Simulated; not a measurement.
# Nd4Pb2Zn10, PBE: a self-consistent calculation at fixed positions

Program: an electronic-structure code (development build), plane waves with its own PAW datasets. The cell is strained, with displaced atoms. It was generated, and needn't be a real material.

## Input

Lengths are in Å, energies in eV and positions fractional. Keys for the starting density, mixing and convergence are left out.

```yaml
crystal:
  lattice:
    - [4.470829, 0.0073, -0.000162]
    - [2.22181, -8.335479, 0.012156]
    - [0.000331, 0.013426, -9.093482]
  atoms:
    - { symbol: Nd, position: [0.797773, 0.402841, 0.744072] }
    - { symbol: Nd, position: [0.200267, 0.59075, 0.261222] }
    - { symbol: Nd, position: [0.002013, 0.003555, 0.990986] }
    - { symbol: Nd, position: [0.983284, 0.998771, 0.489171] }
    - { symbol: Pb, position: [0.446638, 0.102431, 0.744387] }
    - { symbol: Pb, position: [0.567061, 0.886477, 0.242224] }
    - { symbol: Zn, position: [0.166367, 0.626578, 0.88968] }
    - { symbol: Zn, position: [0.8059, 0.363379, 0.389478] }
    - { symbol: Zn, position: [0.812539, 0.373797, 0.103975] }
    - { symbol: Zn, position: [0.158094, 0.640533, 0.612688] }
    - { symbol: Zn, position: [0.351551, 0.332172, 0.994876] }
    - { symbol: Zn, position: [0.651371, 0.692939, 0.477751] }
    - { symbol: Zn, position: [0.656592, 0.689091, 0.025597] }
    - { symbol: Zn, position: [0.304682, 0.317339, 0.518853] }
    - { symbol: Zn, position: [0.611399, 0.79308, 0.746972] }
    - { symbol: Zn, position: [0.379144, 0.212796, 0.250811] }
kpoints:
  mp_grid: { grid: [4, 2, 2], shift: [0.0, 0.5, 0.0] }
magnetization:
  spin_polarized: false
scf:
  occupations: { method: fermi_dirac }
  lower_state_search: "off"
hamiltonian:
  pseudopotentials: { kind: paw }
  xc: pbe
basis:
  ecutwfc: 420
```

## Result

- Free energy: -86325.8281 eV per cell, -5395.3643 eV per atom (its zero depends on the PAW datasets)
- Energy extrapolated to zero smearing: -86324.5252 eV per cell
- Valence electrons: 204
- k-points at the start of the run: 8
- Spin: not polarised

Electrons near each atom are the smooth valence density's integral over a sphere (radii in Å: Nd 1.40, Pb 1.40, Zn 1.40). The spheres may overlap, only waves up to 11 Å⁻¹ are summed, and the values aren't ionic charges.

| Atom | Electrons |
|---|---|
| Nd 1 | 11.54 |
| Nd 2 | 11.59 |
| Nd 3 | 11.46 |
| Nd 4 | 11.49 |
| Pb 5 | 12.28 |
| Pb 6 | 12.31 |
| Zn 7 | 11.34 |
| Zn 8 | 11.34 |
| Zn 9 | 11.37 |
| Zn 10 | 11.34 |
| Zn 11 | 11.39 |
| Zn 12 | 11.37 |
| Zn 13 | 11.38 |
| Zn 14 | 11.38 |
| Zn 15 | 11.26 |
| Zn 16 | 11.23 |

Long-wave Fourier components of the smooth valence density, as its integral over the cell times exp(-iG·r), in electrons:

| h k l | d, Å | Re | Im |
|---|---|---|---|
| 0 0 1 | 9.094 | -1.02 | -1.35 |
| 0 1 0 | 8.339 | -19.4 | 1.13 |
| 0 1 -1 | 6.155 | 8.11 | -1.37 |
| 0 1 1 | 6.137 | -10.7 | 1.33 |
| 0 0 2 | 4.547 | 6.08 | -0.98 |
| 1 0 0 | 4.322 | -12.2 | 1.87 |
| 1 1 0 | 4.315 | -20.0 | 1.61 |
| 0 2 0 | 4.170 | -17.7 | 3.56 |
| 0 1 -2 | 3.997 | -7.87 | -1.59 |
| 0 1 2 | 3.987 | -8.74 | 0.26 |
| 1 0 1 | 3.905 | 0.98 | 3.06 |
| 1 0 -1 | 3.902 | -5.59 | -1.59 |
| 1 1 -1 | 3.899 | 6.39 | 0.67 |
| 1 1 1 | 3.897 | -2.47 | -0.47 |

This state isn't known to be the ground state.
